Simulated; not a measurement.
# ErNi5, r2SCAN: a self-consistent calculation at fixed positions

Program: an electronic-structure code (development build), plane waves with its own PAW datasets. The cell is a known structure type with other elements put in, at an estimated volume. It was generated, and needn't be a real material.

## Input

Lengths are in Å, energies in eV and positions fractional. Keys for the starting density, mixing and convergence are left out.

```yaml
crystal:
  lattice:
    - [2.437195, 4.221343, 0.0]
    - [-2.437195, 4.221343, 0.0]
    - [0.0, 0.0, 4.005608]
  atoms:
    - { symbol: Er, position: [0.0, 0.0, 0.0] }
    - { symbol: Ni, position: [0.5, 0.5, 0.5] }
    - { symbol: Ni, position: [0.5, 0.0, 0.5] }
    - { symbol: Ni, position: [0.0, 0.5, 0.5] }
    - { symbol: Ni, position: [0.3333, 0.3334, 0.0] }
    - { symbol: Ni, position: [0.6666, 0.6667, 0.0] }
kpoints:
  mp_grid: { grid: [4, 4, 5], shift: [0.0, 0.0, 0.5] }
magnetization:
  spin_polarized: false
scf:
  occupations: { method: gaussian, width: 0.2565 }
  lower_state_search: "off"
hamiltonian:
  pseudopotentials: { kind: paw }
  xc: r2scan
basis:
  ecutwfc: 500
```

## Result

- Free energy: -41324.3273 eV per cell, -6887.3879 eV per atom (its zero depends on the PAW datasets)
- Energy extrapolated to zero smearing: -41324.0083 eV per cell
- Valence electrons: 112
- k-points at the start of the run: 21
- Spin: not polarised

Electrons near each atom are the smooth valence density's integral over a sphere (radii in Å: Er 1.40, Ni 1.38). The spheres may overlap, only waves up to 11 Å⁻¹ are summed, and the values aren't ionic charges.

| Atom | Electrons |
|---|---|
| Er 1 | 20.00 |
| Ni 2 | 17.90 |
| Ni 3 | 17.90 |
| Ni 4 | 17.90 |
| Ni 5 | 17.87 |
| Ni 6 | 17.87 |

Long-wave Fourier components of the smooth valence density, as its integral over the cell times exp(-iG·r), in electrons:

| h k l | d, Å | Re | Im |
|---|---|---|---|
| 0 1 0 | 4.221 | -13.7 | 0.00 |
| 1 0 0 | 4.221 | -13.7 | 0.00 |
| 1 1 0 | 4.221 | -13.7 | 0.00 |
| 0 0 1 | 4.006 | 1.76 | 0.00 |
| 0 1 1 | 2.906 | 14.2 | 0.00 |
| 0 1 -1 | 2.906 | 14.2 | 0.00 |
| 1 0 1 | 2.906 | 14.2 | 0.00 |
| 1 0 -1 | 2.906 | 14.2 | 0.00 |
| 1 1 1 | 2.906 | 14.2 | 0.00 |
| 1 1 -1 | 2.906 | 14.2 | 0.00 |
| 1 -1 0 | 2.437 | 24.5 | 0.02 |
| 1 2 0 | 2.437 | 24.4 | -0.01 |
| 2 1 0 | 2.437 | 24.4 | 0.01 |
| 0 2 0 | 2.111 | 32.6 | 0.01 |

This state isn't known to be the ground state.
